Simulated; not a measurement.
# Sb2PtSe2, a composed functional: a self-consistent calculation at fixed positions

Program: an electronic-structure code (development build), plane waves with its own PAW datasets. The cell is a known structure type with other elements put in, at an estimated volume. It was generated, and needn't be a real material.

## Input

Lengths are in Å, energies in eV and positions fractional. Keys for the starting density, mixing and convergence are left out.

```yaml
crystal:
  lattice:
    - [1.977669, 3.425417, 0.0]
    - [-1.977669, 3.425417, 0.0]
    - [0.0, -2.283611, 9.457096]
  atoms:
    - { symbol: Sb, position: [0.39, 0.39, 0.17] }
    - { symbol: Sb, position: [0.5988, 0.5988, 0.7964] }
    - { symbol: Pt, position: [0.208, 0.208, 0.624] }
    - { symbol: Se, position: [0.779, 0.779, 0.337] }
    - { symbol: Se, position: [0.9951, 0.9951, 0.9853] }
kpoints:
  mp_grid: { grid: [3, 3, 1], shift: [0, 0, 0] }
magnetization:
  spin_polarized: false
scf:
  occupations: { method: fermi_dirac, width: 0.076 }
hamiltonian:
  pseudopotentials: { kind: paw }
  xc:
    exchange: pbe
    correlation: pbe
    exx: { coeff: 0.325, omega: 0.29 }
basis:
  ecutwfc: 420
```

## Result

The hybrid ran on the mesh above. Its free energy and density were then corrected to a 5×5×2 mesh, by adding the change that a PBE run showed between the two meshes.

- Free energy: -36447.6192 eV per cell, -7289.5238 eV per atom (its zero depends on the PAW datasets)
- Valence electrons: 80
- k-points at the start of the run: 4
- Spin: not polarised

Electrons near each atom are the smooth valence density's integral over a sphere (radii in Å: Sb 1.40, Pt 1.40, Se 1.40). The spheres may overlap, only waves up to 11 Å⁻¹ are summed, and the values aren't ionic charges.

| Atom | Electrons |
|---|---|
| Sb 1 | 12.91 |
| Sb 2 | 12.90 |
| Pt 3 | 16.81 |
| Se 4 | 14.90 |
| Se 5 | 15.04 |

Long-wave Fourier components of the smooth valence density, as its integral over the cell times exp(-iG·r), in electrons:

| h k l | d, Å | Re | Im |
|---|---|---|---|
| 0 0 1 | 9.457 | 5.88 | 1.52 |
| 0 0 2 | 4.729 | -8.83 | -3.57 |
| 0 1 0 | 3.401 | 1.65 | -0.37 |
| 1 0 0 | 3.401 | 1.65 | -0.37 |
| 1 1 -1 | 3.401 | 1.64 | 0.37 |
| 0 1 -1 | 3.330 | -4.73 | 0.79 |
| 1 0 -1 | 3.330 | -4.73 | 0.79 |
| 1 1 0 | 3.330 | -4.72 | -0.80 |
| 0 0 3 | 3.152 | 13.9 | 5.09 |
| 1 1 -2 | 3.084 | 9.36 | -1.51 |
| 0 1 1 | 3.084 | 9.36 | 1.51 |
| 1 0 1 | 3.084 | 9.36 | 1.51 |
| 0 1 -2 | 2.933 | 46.2 | -8.43 |
| 1 0 -2 | 2.933 | 46.2 | -8.43 |

This state isn't known to be the ground state.
